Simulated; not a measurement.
# Ge2Ru2Yb, PBEsol: a self-consistent calculation at fixed positions

Program: an electronic-structure code (development build), plane waves with its own PAW datasets. The cell matches entry 1538038 of the Crystallography Open Database, at 0.992 times its volume per atom.

## Input

Lengths are in Å, energies in eV and positions fractional. Keys for the starting density, mixing and convergence are left out.

```yaml
crystal:
  lattice:
    - [0.0, 4.191162, 0.0]
    - [4.191162, 0.0, 0.0]
    - [2.095581, 2.095581, -4.867751]
  atoms:
    - { symbol: Ge, position: [0.375, 0.375, 0.25] }
    - { symbol: Ge, position: [0.625, 0.625, 0.75] }
    - { symbol: Ru, position: [0.75, 0.25, 0.5] }
    - { symbol: Ru, position: [0.25, 0.75, 0.5] }
    - { symbol: Yb, position: [0.0, 0.0, 0.0] }
kpoints:
  mp_grid: { grid: [5, 5, 4], shift: [0.5, 0.5, 0.5] }
magnetization:
  spin_polarized: false
scf:
  occupations: { method: fermi_dirac }
  lower_state_search: "off"
hamiltonian:
  pseudopotentials: { kind: paw }
  xc: pbesol
basis:
  ecutwfc: 420
```

## Result

- Free energy: -33819.3421 eV per cell, -6763.8684 eV per atom (its zero depends on the PAW datasets)
- Energy extrapolated to zero smearing: -33819.2371 eV per cell
- Valence electrons: 84
- k-points at the start of the run: 30
- Spin: not polarised

Electrons near each atom are the smooth valence density's integral over a sphere (radii in Å: Ge 1.40, Ru 1.40, Yb 1.40). The spheres may overlap, only waves up to 11 Å⁻¹ are summed, and the values aren't ionic charges.

| Atom | Electrons |
|---|---|
| Ge 1 | 13.60 |
| Ge 2 | 13.60 |
| Ru 3 | 15.44 |
| Ru 4 | 15.44 |
| Yb 5 | 22.05 |

Long-wave Fourier components of the smooth valence density, as its integral over the cell times exp(-iG·r), in electrons:

| h k l | d, Å | Re | Im |
|---|---|---|---|
| 0 0 1 | 4.868 | -5.98 | 0.00 |
| 0 1 0 | 3.850 | 3.14 | 0.00 |
| 0 1 1 | 3.850 | 3.14 | 0.00 |
| 1 0 0 | 3.850 | 3.14 | 0.00 |
| 1 0 1 | 3.850 | 3.14 | 0.00 |
| 1 1 1 | 2.964 | 16.4 | 0.00 |
| 1 -1 0 | 2.964 | 16.4 | 0.00 |
| 0 1 2 | 2.566 | 27.2 | 0.00 |
| 0 1 -1 | 2.566 | 27.2 | 0.00 |
| 1 0 2 | 2.566 | 27.2 | 0.00 |
| 1 0 -1 | 2.566 | 27.2 | 0.00 |
| 1 1 0 | 2.531 | 30.8 | 0.00 |
| 1 1 2 | 2.531 | 30.8 | 0.00 |
| 1 -1 1 | 2.531 | 30.8 | 0.00 |

This state isn't known to be the ground state.
